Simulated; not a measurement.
# Nb2Cl8, a composed functional: a self-consistent calculation at fixed positions

Program: an electronic-structure code (development build), plane waves with its own PAW datasets. The cell is a known structure type with other elements put in, at an estimated volume. It was generated, and needn't be a real material.

## Input

Lengths are in Å, energies in eV and positions fractional. Keys for the starting density, mixing and convergence are left out.

```yaml
crystal:
  lattice:
    - [0.0, 6.853038, 0.0]
    - [3.936263, -3.426519, 4.463487]
    - [4.281066, 3.426519, -4.463487]
  atoms:
    - { symbol: Nb, position: [0.2168, 0.0, 0.0] }
    - { symbol: Nb, position: [0.7832, 0.0, 0.0] }
    - { symbol: Cl, position: [0.2175, 0.2574, 0.8224] }
    - { symbol: Cl, position: [0.7825, 0.7426, 0.1776] }
    - { symbol: Cl, position: [0.29182, 0.74746, 0.69362] }
    - { symbol: Cl, position: [0.23798, 0.25254, 0.30638] }
    - { symbol: Cl, position: [0.70818, 0.25254, 0.30638] }
    - { symbol: Cl, position: [0.76202, 0.74746, 0.69362] }
    - { symbol: Cl, position: [0.6951, 0.2212, 0.831] }
    - { symbol: Cl, position: [0.3049, 0.7788, 0.169] }
kpoints:
  mp_grid: { grid: [4, 3, 3], shift: [0.5, 0.0, 0.0] }
magnetization:
  spin_polarized: false
scf:
  occupations: { method: fermi_dirac, width: 0.0486 }
  lower_state_search: "off"
hamiltonian:
  pseudopotentials: { kind: paw }
  xc: { exchange: r2scan, correlation: pbesol }
basis:
  ecutwfc: 500
```

## Result

- Free energy: -17849.2185 eV per cell, -1784.9218 eV per atom (its zero depends on the PAW datasets)
- Energy extrapolated to zero smearing: -17849.2185 eV per cell
- Valence electrons: 82
- k-points at the start of the run: 18
- Spin: not polarised

Electrons near each atom are the smooth valence density's integral over a sphere (radii in Å: Nb 1.40, Cl 1.28). The spheres may overlap, only waves up to 11 Å⁻¹ are summed, and the values aren't ionic charges.

| Atom | Electrons |
|---|---|
| Nb 1 | 11.17 |
| Nb 2 | 11.17 |
| Cl 3 | 6.28 |
| Cl 4 | 6.28 |
| Cl 5 | 6.24 |
| Cl 6 | 6.24 |
| Cl 7 | 6.24 |
| Cl 8 | 6.24 |
| Cl 9 | 6.25 |
| Cl 10 | 6.25 |

Long-wave Fourier components of the smooth valence density, as its integral over the cell times exp(-iG·r), in electrons:

| h k l | d, Å | Re | Im |
|---|---|---|---|
| 0 0 1 | 6.163 | 24.0 | 0.00 |
| 0 1 0 | 5.931 | 22.2 | 0.00 |
| 1 0 0 | 5.436 | 0.61 | 0.00 |
| 1 -1 1 | 5.436 | 0.61 | 0.00 |
| 1 0 1 | 5.261 | 4.16 | 0.00 |
| 1 -1 0 | 5.261 | 4.16 | 0.00 |
| 0 1 -1 | 4.463 | 20.4 | 0.00 |
| 0 1 1 | 4.106 | 16.6 | 0.00 |
| 1 -1 2 | 3.446 | 2.94 | 0.00 |
| 1 0 -1 | 3.446 | 2.94 | 0.00 |
| 2 -1 1 | 3.426 | -13.2 | 0.00 |
| 1 1 0 | 3.363 | 1.97 | 0.00 |
| 1 -2 1 | 3.363 | 1.97 | 0.00 |
| 1 0 2 | 3.314 | 4.54 | 0.00 |

This state isn't known to be the ground state.
